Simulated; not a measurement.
# O6Cr2, r2SCAN: a self-consistent calculation at fixed positions

Program: an electronic-structure code (development build), plane waves with its own PAW datasets. The cell is strained, with displaced atoms. It was generated, and needn't be a real material.

## Input

Lengths are in Å, energies in eV and positions fractional. Keys for the starting density, mixing and convergence are left out.

```yaml
crystal:
  lattice:
    - [2.45423696, 4.35385065, 0.02442061]
    - [2.44022095, -4.34600646, 0.0023699]
    - [-0.03212736, -0.01479925, -5.83602779]
  atoms:
    - { symbol: O, position: [0.12913571, 0.46185474, 0.75458828] }
    - { symbol: O, position: [0.45855007, 0.14890868, 0.2391024] }
    - { symbol: Cr, position: [0.93247327, 0.1336283, 0.76351858], spin: 3.0 }
    - { symbol: Cr, position: [0.08248598, 0.88019005, 0.2515308], spin: 3.0 }
    - { symbol: O, position: [0.87493655, 0.88528158, 0.01161625] }
    - { symbol: O, position: [0.85942687, 0.87690453, 0.50679011] }
    - { symbol: O, position: [0.60096994, 0.18194648, 0.75072812] }
    - { symbol: O, position: [0.20715037, 0.64171165, 0.26695176] }
kpoints:
  mp_grid: { grid: [4, 4, 3], shift: [0.5, 0.5, 0.5] }
magnetization:
  spin_polarized: true
scf:
  occupations: { method: fermi_dirac, width: 0.1087 }
hamiltonian:
  pseudopotentials: { kind: paw }
  xc: r2scan
basis:
  ecutwfc: 500
```

## Result

- Free energy: -10170.3093 eV per cell, -1271.2887 eV per atom (its zero depends on the PAW datasets)
- Energy extrapolated to zero smearing: -10170.3067 eV per cell
- Valence electrons: 64
- k-points at the start of the run: 24
- Spin: collinear
- Total spin moment of the cell: about 0.0 μB

Electrons near each atom are the smooth valence density's integral over a sphere (radii in Å: O 0.95, Cr 1.40). The spheres may overlap, only waves up to 11 Å⁻¹ are summed, and the values aren't ionic charges. The spin moments are the program's own, from other spheres that don't overlap.

| Atom | Electrons | Spin moment, μB |
|---|---|---|
| O 1 | 6.03 | -0.04 |
| O 2 | 5.57 | -0.01 |
| Cr 3 | 16.19 | 0.32 |
| Cr 4 | 15.86 | 0.02 |
| O 5 | 5.72 | 0.01 |
| O 6 | 5.62 | 0.01 |
| O 7 | 5.44 | -0.42 |
| O 8 | 5.63 | -0.01 |

Long-wave Fourier components of the smooth valence density, as the integral over the cell of the density times exp(-iG·r), in electrons:

| h k l | d, Å | Re | Im |
|---|---|---|---|
| 0 0 1 | 5.836 | 0.84 | -0.24 |
| 1 -1 0 | 4.350 | 3.12 | 0.08 |
| 1 0 0 | 4.271 | 22.0 | -0.12 |
| 0 1 0 | 4.260 | 19.8 | 0.38 |
| 1 -1 -1 | 3.496 | 23.8 | 0.80 |
| 1 -1 1 | 3.479 | -22.7 | -0.26 |
| 1 0 -1 | 3.467 | 14.8 | -2.68 |
| 0 1 -1 | 3.452 | -18.4 | 1.66 |
| 0 1 1 | 3.429 | 20.4 | -4.82 |
| 1 0 1 | 3.427 | -13.5 | 3.41 |
| 0 0 2 | 2.918 | -26.3 | 1.27 |
| 2 -1 0 | 2.498 | 7.63 | 17.0 |
| 1 -2 0 | 2.491 | 5.09 | -13.8 |
| 1 1 0 | 2.447 | 11.8 | 17.1 |

This state isn't known to be the ground state.
